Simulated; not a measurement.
# Se4NbTa2, r2SCAN: a self-consistent calculation at fixed positions

Program: an electronic-structure code (development build), plane waves with its own PAW datasets. The cell is a known structure type with other elements put in, at an estimated volume. It was generated, and needn't be a real material.

## Input

Lengths are in Å, energies in eV and positions fractional. Keys for the starting density, mixing and convergence are left out.

```yaml
crystal:
  lattice:
    - [0.0, 3.548718, 0.0]
    - [4.051543, -1.774359, 5.601633]
    - [3.099924, 0.0, -5.601633]
  atoms:
    - { symbol: Se, position: [0.6353, 0.2706, 0.9746] }
    - { symbol: Se, position: [0.3647, 0.7294, 0.0254] }
    - { symbol: Nb, position: [0.0, 0.0, 0.0] }
    - { symbol: Se, position: [0.899, 0.798, 0.554] }
    - { symbol: Se, position: [0.101, 0.202, 0.446] }
    - { symbol: Ta, position: [0.2575, 0.515, 0.32] }
    - { symbol: Ta, position: [0.7425, 0.485, 0.68] }
kpoints:
  mp_grid: { grid: [5, 3, 3], shift: [0.0, 0.0, 0.0] }
magnetization:
  spin_polarized: false
scf:
  occupations: { method: fermi_dirac }
  lower_state_search: "off"
hamiltonian:
  pseudopotentials: { kind: paw }
  xc: r2scan
basis:
  ecutwfc: 500
```

## Result

- Free energy: -46370.3957 eV per cell, -6624.3422 eV per atom (its zero depends on the PAW datasets)
- Energy extrapolated to zero smearing: -46370.3210 eV per cell
- Valence electrons: 103
- k-points at the start of the run: 23
- Spin: not polarised

Electrons near each atom are the smooth valence density's integral over a sphere (radii in Å: Se 1.40, Nb 1.40, Ta 1.40). The spheres may overlap, only waves up to 11 Å⁻¹ are summed, and the values aren't ionic charges.

| Atom | Electrons |
|---|---|
| Se 1 | 15.26 |
| Se 2 | 15.26 |
| Nb 3 | 11.40 |
| Se 4 | 15.33 |
| Se 5 | 15.33 |
| Ta 6 | 11.16 |
| Ta 7 | 11.16 |

Long-wave Fourier components of the smooth valence density, as its integral over the cell times exp(-iG·r), in electrons:

| h k l | d, Å | Re | Im |
|---|---|---|---|
| 0 1 0 | 6.257 | -5.83 | 0.00 |
| 0 0 1 | 5.795 | 2.78 | 0.00 |
| 0 1 -1 | 5.602 | 10.7 | 0.00 |
| 0 1 1 | 3.563 | 2.39 | 0.00 |
| 0 2 -1 | 3.429 | 5.00 | 0.00 |
| 1 0 0 | 3.414 | 10.4 | 0.00 |
| 1 -1 0 | 3.414 | 10.4 | 0.00 |
| 0 1 -2 | 3.198 | -1.23 | 0.00 |
| 0 2 0 | 3.129 | -19.6 | 0.00 |
| 1 0 -1 | 3.103 | -4.80 | 0.00 |
| 1 -1 1 | 3.103 | -4.80 | 0.00 |
| 0 0 2 | 2.897 | 35.4 | 0.00 |
| 1 0 1 | 2.803 | -40.2 | 0.00 |
| 1 -1 -1 | 2.803 | -40.2 | 0.00 |

This state isn't known to be the ground state.
